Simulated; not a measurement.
# SrO6, r2SCAN: a self-consistent calculation at fixed positions

Program: an electronic-structure code (development build), plane waves with its own PAW datasets. The system is an isolated atom, molecule or cluster in a periodic box.

## Input

Lengths are in Å, energies in eV and positions fractional. Keys for the starting density, mixing and convergence are left out.

```yaml
crystal:
  lattice:
    - [10.984757, 0.0, 0.0]
    - [0.0, 11.066574, 0.0]
    - [0.0, 0.0, 10.65909]
  atoms:
    - { symbol: Sr, position: [0.497002406, 0.499663902, 0.498997044] }
    - { symbol: O, position: [0.410232736, 0.56789265, 0.340688371] }
    - { symbol: O, position: [0.66941207, 0.536099192, 0.4180482] }
    - { symbol: O, position: [0.5850383, 0.430818212, 0.659311629] }
    - { symbol: O, position: [0.33058793, 0.465105629, 0.582188853] }
    - { symbol: O, position: [0.49793092, 0.328143835, 0.419591963] }
    - { symbol: O, position: [0.49816985, 0.671856165, 0.57985526] }
kpoints:
  mp_grid: { grid: [1, 1, 1], shift: [0.0, 0.0, 0.0] }
magnetization:
  spin_polarized: false
scf:
  occupations: { method: gaussian, width: 0.0183 }
  lower_state_search: "off"
hamiltonian:
  pseudopotentials: { kind: paw }
  xc: r2scan
basis:
  ecutwfc: 500
```

## Result

- Free energy: -6932.8708 eV per cell, -990.4101 eV per atom (its zero depends on the PAW datasets)
- Energy extrapolated to zero smearing: -6932.8567 eV per cell
- Valence electrons: 46
- k-points at the start of the run: 1
- Spin: not polarised

Electrons near each atom are the smooth valence density's integral over a sphere (radii in Å: Sr 1.40, O 0.95). The spheres may overlap, only waves up to 11 Å⁻¹ are summed, and the values aren't ionic charges.

| Atom | Electrons |
|---|---|
| Sr 1 | 8.86 |
| O 2 | 5.21 |
| O 3 | 5.19 |
| O 4 | 5.20 |
| O 5 | 5.21 |
| O 6 | 5.21 |
| O 7 | 5.20 |

Long-wave Fourier components of the smooth valence density, as its integral over the cell times exp(-iG·r), in electrons:

| h k l | d, Å | Re | Im |
|---|---|---|---|
| 0 1 0 | 11.067 | -36.8 | -0.02 |
| 1 0 0 | 10.985 | -36.6 | -0.46 |
| 0 0 1 | 10.659 | -35.9 | -0.07 |
| 1 1 0 | 7.796 | 28.4 | 0.45 |
| 1 -1 0 | 7.796 | 27.9 | 0.31 |
| 0 1 1 | 7.677 | 28.9 | 0.06 |
| 0 1 -1 | 7.677 | 28.1 | -0.07 |
| 1 0 1 | 7.650 | 28.4 | 0.35 |
| 1 0 -1 | 7.650 | 28.6 | 0.37 |
| 1 1 1 | 6.293 | -20.6 | -0.27 |
| 1 1 -1 | 6.293 | -21.8 | -0.36 |
| 1 -1 1 | 6.293 | -23.3 | -0.30 |
| 1 -1 -1 | 6.293 | -21.3 | -0.21 |
| 0 2 0 | 5.533 | 18.3 | 0.02 |

This state isn't known to be the ground state.
